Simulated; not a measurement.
# LuO6RuBa2, PBE +U: a self-consistent calculation at fixed positions

Program: an electronic-structure code (development build), plane waves with its own PAW datasets. The cell is strained, with displaced atoms. It was generated, and needn't be a real material.

## Input

Lengths are in Å, energies in eV and positions fractional. Keys for the starting density, mixing and convergence are left out.

```yaml
crystal:
  lattice:
    - [0.02638, 4.120361, 4.125044]
    - [4.093583, 0.036797, 4.114627]
    - [4.103521, 4.119882, 0.026858]
  atoms:
    - { symbol: Lu, position: [0.990198, 0.031634, 0.99418] }
    - { symbol: O, position: [0.761411, 0.231092, 0.268656] }
    - { symbol: O, position: [0.247003, 0.756125, 0.256566] }
    - { symbol: O, position: [0.241554, 0.735755, 0.742056] }
    - { symbol: O, position: [0.757505, 0.245494, 0.734284] }
    - { symbol: O, position: [0.241784, 0.267742, 0.753512] }
    - { symbol: O, position: [0.700355, 0.752613, 0.290744] }
    - { symbol: Ru, position: [0.495189, 0.523384, 0.475387] }
    - { symbol: Ba, position: [0.246297, 0.233696, 0.256302] }
    - { symbol: Ba, position: [0.733862, 0.727715, 0.746873] }
kpoints:
  mp_grid: { grid: [4, 4, 4], shift: [0.0, 0.0, 0.0] }
magnetization:
  spin_polarized: true
scf:
  occupations: { method: fermi_dirac, width: 0.0188 }
hamiltonian:
  pseudopotentials: { kind: paw }
  xc: pbe
  hubbard:
    projectors: all-electron-ortho-atomic
    sites: [{ species: Ru, l: d, u_eff: 3.6 }, { species: O, l: p, u_eff: 0.0 }]
    v: [{ species: [Ru, O], l: [d, p], v: 0.96, r_cut: 2.156 }]
basis:
  ecutwfc: 420
```

## Result

- Free energy: -35921.1932 eV per cell, -3592.1193 eV per atom (its zero depends on the PAW datasets)
- Energy extrapolated to zero smearing: -35921.1932 eV per cell
- Valence electrons: 97
- k-points at the start of the run: 36
- Spin: collinear
- Total spin moment of the cell: about 3.0 μB

Electrons near each atom are the smooth valence density's integral over a sphere (radii in Å: Lu 1.40, O 0.95, Ru 1.40, Ba 1.40). The spheres may overlap, only waves up to 11 Å⁻¹ are summed, and the values aren't ionic charges. The spin moments are the program's own, from other spheres that don't overlap.

| Atom | Electrons | Spin moment, μB |
|---|---|---|
| Lu 1 | 23.77 | 0.02 |
| O 2 | 5.75 | 0.09 |
| O 3 | 5.73 | 0.15 |
| O 4 | 5.67 | 0.14 |
| O 5 | 5.70 | 0.05 |
| O 6 | 5.72 | 0.07 |
| O 7 | 5.77 | 0.23 |
| Ru 8 | 15.80 | 1.32 |
| Ba 9 | 7.42 | 0.01 |
| Ba 10 | 7.42 | 0.01 |

Long-wave Fourier components of the smooth valence density, as its integral over the cell times exp(-iG·r), in electrons:

| h k l | d, Å | Re | Im |
|---|---|---|---|
| 1 1 1 | 4.766 | 6.54 | -2.50 |
| 1 0 0 | 4.726 | 7.58 | 0.59 |
| 0 0 1 | 4.725 | 5.27 | -0.83 |
| 0 1 0 | 4.710 | 7.94 | -2.42 |
| 1 1 0 | 4.106 | 31.5 | -6.50 |
| 1 0 1 | 4.101 | 30.9 | 3.40 |
| 0 1 1 | 4.085 | 30.9 | -6.93 |
| 2 1 1 | 2.915 | 23.6 | 0.56 |
| 1 1 2 | 2.907 | 23.5 | -0.27 |
| 1 2 1 | 2.902 | 22.7 | -4.81 |
| 1 0 -1 | 2.890 | 24.1 | -3.55 |
| 0 1 -1 | 2.889 | 22.6 | -4.97 |
| 1 -1 0 | 2.882 | 22.5 | 8.81 |
| 2 1 2 | 2.486 | 5.12 | -2.00 |

This state isn't known to be the ground state.
